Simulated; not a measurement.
# RuSrO2, r2SCANh: a self-consistent calculation at fixed positions

Program: an electronic-structure code (development build), plane waves with its own PAW datasets. The cell is a known structure type with other elements put in, at an estimated volume. It was generated, and needn't be a real material.

## Input

Lengths are in Å, energies in eV and positions fractional. Keys for the starting density, mixing and convergence are left out.

```yaml
crystal:
  lattice:
    - [1.625028, 2.81463, 0.0]
    - [-1.625028, 2.81463, 0.0]
    - [0.0, -1.876417, 5.919563]
  atoms:
    - { symbol: Ru, position: [0.5, 0.5, 0.5], spin: 2.0 }
    - { symbol: Sr, position: [0.0, 0.0, 0.0] }
    - { symbol: O, position: [0.235, 0.235, 0.705] }
    - { symbol: O, position: [0.765, 0.765, 0.295] }
kpoints:
  mp_grid: { grid: [4, 4, 2], shift: [0, 0, 0] }
magnetization:
  spin_polarized: true
scf:
  occupations: { method: cold, width: 0.0782 }
hamiltonian:
  pseudopotentials: { kind: paw }
  xc: r2scanh
basis:
  ecutwfc: 500
```

## Result

The hybrid ran on the mesh above. Its free energy and density were then corrected to a 6×6×3 mesh, by adding the change that an r2SCAN run showed between the two meshes.

- Free energy: -10582.4334 eV per cell, -2645.6083 eV per atom (its zero depends on the PAW datasets)
- Valence electrons: 38
- k-points at the start of the run: 14
- Spin: collinear, with every site's spin moment under 0.01 μB

Electrons near each atom are the smooth valence density's integral over a sphere (radii in Å: Ru 1.40, Sr 1.40, O 0.95). The spheres may overlap, only waves up to 11 Å⁻¹ are summed, and the values aren't ionic charges.

| Atom | Electrons |
|---|---|
| Ru 1 | 14.93 |
| Sr 2 | 8.17 |
| O 3 | 5.68 |
| O 4 | 5.68 |

Long-wave Fourier components of the smooth valence density, as its integral over the cell times exp(-iG·r), in electrons:

| h k l | d, Å | Re | Im |
|---|---|---|---|
| 0 0 1 | 5.920 | -9.25 | 0.00 |
| 0 0 2 | 2.960 | 6.35 | 0.00 |
| 0 1 0 | 2.780 | -3.96 | 0.00 |
| 1 1 -1 | 2.780 | -3.96 | 0.00 |
| 1 0 0 | 2.780 | -3.96 | 0.00 |
| 0 1 -1 | 2.683 | 4.52 | 0.00 |
| 1 1 0 | 2.683 | 4.52 | 0.00 |
| 1 0 -1 | 2.683 | 4.52 | 0.00 |
| 0 1 1 | 2.377 | 17.8 | 0.00 |
| 1 1 -2 | 2.377 | 17.8 | 0.00 |
| 1 0 1 | 2.377 | 17.8 | 0.00 |
| 0 1 -2 | 2.206 | -0.95 | 0.00 |
| 1 0 -2 | 2.206 | -0.95 | 0.00 |
| 1 1 1 | 2.206 | -0.95 | 0.00 |

This state isn't known to be the ground state.
